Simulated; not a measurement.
# O6Ba2MoMn, r2SCAN +U: a self-consistent calculation at fixed positions

Program: an electronic-structure code (development build), plane waves with its own PAW datasets. The cell is a slab in vacuum. It was generated, and needn't be a real material.

## Input

Lengths are in Å, energies in eV and positions fractional. Keys for the starting density, mixing and convergence are left out.

```yaml
crystal:
  lattice:
    - [6.068047, 0.0, 0.0]
    - [3.385214, 5.114902, 0.0]
    - [0.0, 0.0, 13.340628]
  atoms:
    - { symbol: O, position: [0.455664, 0.979429, 0.223534] }
    - { symbol: O, position: [0.301966, 0.30739, 0.048232] }
    - { symbol: O, position: [0.774115, 0.317728, 0.040266] }
    - { symbol: O, position: [0.935038, 0.97457, 0.223028] }
    - { symbol: O, position: [0.936557, 0.503203, 0.225634] }
    - { symbol: O, position: [0.311817, 0.778061, 0.042507] }
    - { symbol: Ba, position: [0.442808, 0.486217, 0.217583] }
    - { symbol: Ba, position: [0.788435, 0.807341, 0.0418] }
    - { symbol: Mo, position: [0.768018, 0.833128, 0.304533] }
    - { symbol: Mn, position: [0.115271, 0.142763, 0.130521] }
kpoints:
  mp_grid: { grid: [4, 4, 1], shift: [0.0, 0.5, 0.0] }
magnetization:
  spin_polarized: false
scf:
  occupations: { method: fermi_dirac }
  lower_state_search: "off"
hamiltonian:
  pseudopotentials: { kind: paw }
  xc: r2scan
  hubbard:
    projectors: all-electron-ortho-atomic
    sites:
      - { species: Mn, l: d, u_eff: 4.49 }
      - { species: Mo, l: d, u_eff: 1.67 }
      - { species: O, l: p, u_eff: 5.48 }
basis:
  ecutwfc: 500
```

## Result

- Free energy: -24189.4061 eV per cell, -2418.9406 eV per atom (its zero depends on the PAW datasets)
- Energy extrapolated to zero smearing: -24189.3234 eV per cell
- Valence electrons: 85
- k-points at the start of the run: 8
- Spin: not polarised

Electrons near each atom are the smooth valence density's integral over a sphere (radii in Å: O 0.95, Ba 1.40, Mo 1.40, Mn 1.40). The spheres may overlap, only waves up to 11 Å⁻¹ are summed, and the values aren't ionic charges.

| Atom | Electrons |
|---|---|
| O 1 | 5.71 |
| O 2 | 5.50 |
| O 3 | 5.45 |
| O 4 | 5.69 |
| O 5 | 5.67 |
| O 6 | 5.44 |
| Ba 7 | 7.31 |
| Ba 8 | 7.28 |
| Mo 9 | 12.65 |
| Mn 10 | 13.97 |

Eigenvalues of the Hubbard occupation matrices (for one spin):

- O 1 2p: 0.78 0.85 0.90
- O 2 2p: 0.66 0.93 0.95
- O 3 2p: 0.61 0.91 0.95
- O 4 2p: 0.78 0.88 0.91
- O 5 2p: 0.77 0.86 0.92
- O 6 2p: 0.60 0.92 0.96
- Mo 9 4d: 0.24 0.27 0.33 0.38 0.93
- Mn 10 3d: 0.06 0.14 0.41 0.96 0.98

Long-wave Fourier components of the smooth valence density, as its integral over the cell times exp(-iG·r), in electrons:

| h k l | d, Å | Re | Im |
|---|---|---|---|
| 0 0 1 | 13.341 | 36.8 | -57.2 |
| 0 0 2 | 6.670 | -12.0 | -27.7 |
| 1 1 0 | 5.374 | -9.60 | -3.47 |
| 0 1 0 | 5.115 | 11.3 | 1.66 |
| 1 0 0 | 5.060 | 8.08 | 4.09 |
| 1 1 1 | 4.984 | 1.45 | -0.39 |
| 1 1 -1 | 4.984 | 4.10 | -18.1 |
| 0 1 1 | 4.776 | 4.78 | -18.3 |
| 0 1 -1 | 4.776 | -0.72 | 1.01 |
| 1 0 1 | 4.731 | 8.43 | -14.9 |
| 1 0 -1 | 4.731 | -0.58 | -1.47 |
| 0 0 3 | 4.447 | 3.34 | 0.91 |
| 1 1 2 | 4.185 | -6.89 | -8.58 |
| 1 1 -2 | 4.185 | 21.2 | 0.32 |

This state isn't known to be the ground state.
